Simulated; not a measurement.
# BiRbF6I, PBE with spin-orbit coupling: a self-consistent calculation at fixed positions

Program: an electronic-structure code (development build), plane waves with its own PAW datasets. The cell is a crystal's, with a point defect. It was generated, and needn't be a real material.

## Input

Lengths are in Å, energies in eV and positions fractional. Keys for the starting density, mixing and convergence are left out.

```yaml
crystal:
  lattice:
    - [4.240584, 2.449818, 2.902297]
    - [-4.247932, 2.456027, 2.907814]
    - [0.001704, -4.90085, 2.900817]
  atoms:
    - { symbol: Bi, position: [0.99647, 0.990096, 0.994374] }
    - { symbol: Rb, position: [0.483532, 0.495414, 0.492053] }
    - { symbol: F, position: [0.721222, 0.78773, 0.087839] }
    - { symbol: F, position: [0.105374, 0.723162, 0.804912] }
    - { symbol: F, position: [0.779708, 0.102314, 0.7143] }
    - { symbol: F, position: [0.281287, 0.21704, 0.909626] }
    - { symbol: F, position: [0.917718, 0.27665, 0.207067] }
    - { symbol: F, position: [0.215732, 0.885229, 0.278118] }
    - { symbol: I, position: [0.03149, 0.514011, 0.033429] }
kpoints:
  mp_grid: { grid: [3, 3, 3], shift: [0.5, 0.5, 0.0] }
magnetization:
  noncollinear: true
  spin_orbit: true
scf:
  occupations: { method: fermi_dirac, width: 0.0307 }
hamiltonian:
  pseudopotentials: { kind: paw_fr }
  xc: pbe
total_charge: 1
basis:
  ecutwfc: 420
```

## Result

- Free energy: -28070.0436 eV per cell, -3118.8937 eV per atom (its zero depends on the PAW datasets)
- Energy extrapolated to zero smearing: -28070.0257 eV per cell
- Valence electrons: 82
- k-points at the start of the run: 14
- Spin: spinor wavefunctions, with every site's spin moment under 0.01 μB

Electrons near each atom are the smooth valence density's integral over a sphere (radii in Å: Bi 1.40, Rb 1.40, F 0.96, I 1.40). The spheres may overlap, only waves up to 11 Å⁻¹ are summed, and the values aren't ionic charges.

| Atom | Electrons |
|---|---|
| Bi 1 | 13.34 |
| Rb 2 | 7.40 |
| F 3 | 6.69 |
| F 4 | 6.86 |
| F 5 | 6.63 |
| F 6 | 6.65 |
| F 7 | 6.85 |
| F 8 | 6.66 |
| I 9 | 15.49 |

Long-wave Fourier components of the smooth valence density, as its integral over the cell times exp(-iG·r), in electrons:

| h k l | d, Å | Re | Im |
|---|---|---|---|
| 0 1 0 | 5.625 | 2.07 | 2.10 |
| 0 0 1 | 5.616 | 31.2 | -2.95 |
| 1 0 0 | 5.615 | 29.6 | -3.90 |
| 0 1 -1 | 4.248 | 0.55 | -1.01 |
| 1 -1 0 | 4.244 | 0.78 | 2.27 |
| 1 0 -1 | 4.243 | 28.3 | 0.46 |
| 1 1 0 | 3.749 | 5.60 | 5.21 |
| 0 1 1 | 3.748 | 5.86 | 5.49 |
| 1 0 1 | 3.745 | 26.7 | -4.68 |
| 1 1 -1 | 3.389 | -0.42 | 0.95 |
| 1 -1 1 | 3.386 | 1.55 | 2.27 |
| 1 -1 -1 | 3.386 | 0.36 | -2.04 |
| 1 1 1 | 2.904 | -29.9 | 5.09 |
| 0 2 0 | 2.813 | 3.16 | -0.05 |

A later search on this cell and these settings reached a state 11 meV per atom lower, so the state above isn't the ground state.
